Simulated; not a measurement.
# Nd2NO3Al, PBE: a self-consistent calculation at fixed positions

Program: an electronic-structure code (development build), plane waves with its own PAW datasets. The cell is a slab in vacuum. It was generated, and needn't be a real material.

## Input

Lengths are in Å, energies in eV and positions fractional. Keys for the starting density, mixing and convergence are left out.

```yaml
crystal:
  lattice:
    - [3.787693, 0.0, 0.0]
    - [2.302208, 6.694486, 0.0]
    - [0.0, 0.0, 13.182352]
  atoms:
    - { symbol: Nd, position: [0.605967, 0.838555, 0.189891] }
    - { symbol: "N", position: [0.135028, 0.710453, 0.066882] }
    - { symbol: O, position: [0.971881, 0.084104, 0.148197] }
    - { symbol: O, position: [0.50607, 0.011323, 0.017859] }
    - { symbol: Al, position: [0.975129, 0.016767, 0.025442] }
    - { symbol: O, position: [0.73832, 0.501719, 0.236442] }
    - { symbol: Nd, position: [0.335233, 0.351266, 0.117177] }
kpoints:
  mp_grid: { grid: [5, 3, 1], shift: [0.5, 0.5, 0.0] }
magnetization:
  spin_polarized: false
scf:
  occupations: { method: fermi_dirac }
  lower_state_search: "off"
hamiltonian:
  pseudopotentials: { kind: paw }
  xc: pbe
basis:
  ecutwfc: 420
```

## Result

- Free energy: -17287.2049 eV per cell, -2469.6007 eV per atom (its zero depends on the PAW datasets)
- Energy extrapolated to zero smearing: -17286.6205 eV per cell
- Valence electrons: 54
- k-points at the start of the run: 8
- Spin: not polarised

Electrons near each atom are the smooth valence density's integral over a sphere (radii in Å: Nd 1.40, N 1.02, O 0.95, Al 1.40). The spheres may overlap, only waves up to 11 Å⁻¹ are summed, and the values aren't ionic charges.

| Atom | Electrons |
|---|---|
| Nd 1 | 11.52 |
| N 2 | 4.61 |
| O 3 | 5.75 |
| O 4 | 5.70 |
| Al 5 | 3.60 |
| O 6 | 5.48 |
| Nd 7 | 11.43 |

Long-wave Fourier components of the smooth valence density, as its integral over the cell times exp(-iG·r), in electrons:

| h k l | d, Å | Re | Im |
|---|---|---|---|
| 0 0 1 | 13.182 | 32.0 | -35.1 |
| 0 1 0 | 6.694 | 4.73 | 1.79 |
| 0 0 2 | 6.591 | -3.87 | -31.5 |
| 0 1 1 | 5.969 | 8.43 | -0.58 |
| 0 1 -1 | 5.969 | 3.99 | -1.50 |
| 0 1 2 | 4.697 | 4.11 | -6.00 |
| 0 1 -2 | 4.697 | 7.30 | -1.17 |
| 0 0 3 | 4.394 | -13.2 | -6.82 |
| 1 1 0 | 3.698 | -7.70 | 1.79 |
| 0 1 3 | 3.674 | -4.44 | -1.19 |
| 0 1 -3 | 3.674 | 6.82 | 2.65 |
| 1 0 0 | 3.582 | -7.36 | 1.39 |
| 1 1 1 | 3.560 | -7.06 | 10.8 |
| 1 1 -1 | 3.560 | -1.77 | 2.29 |

This state isn't known to be the ground state.
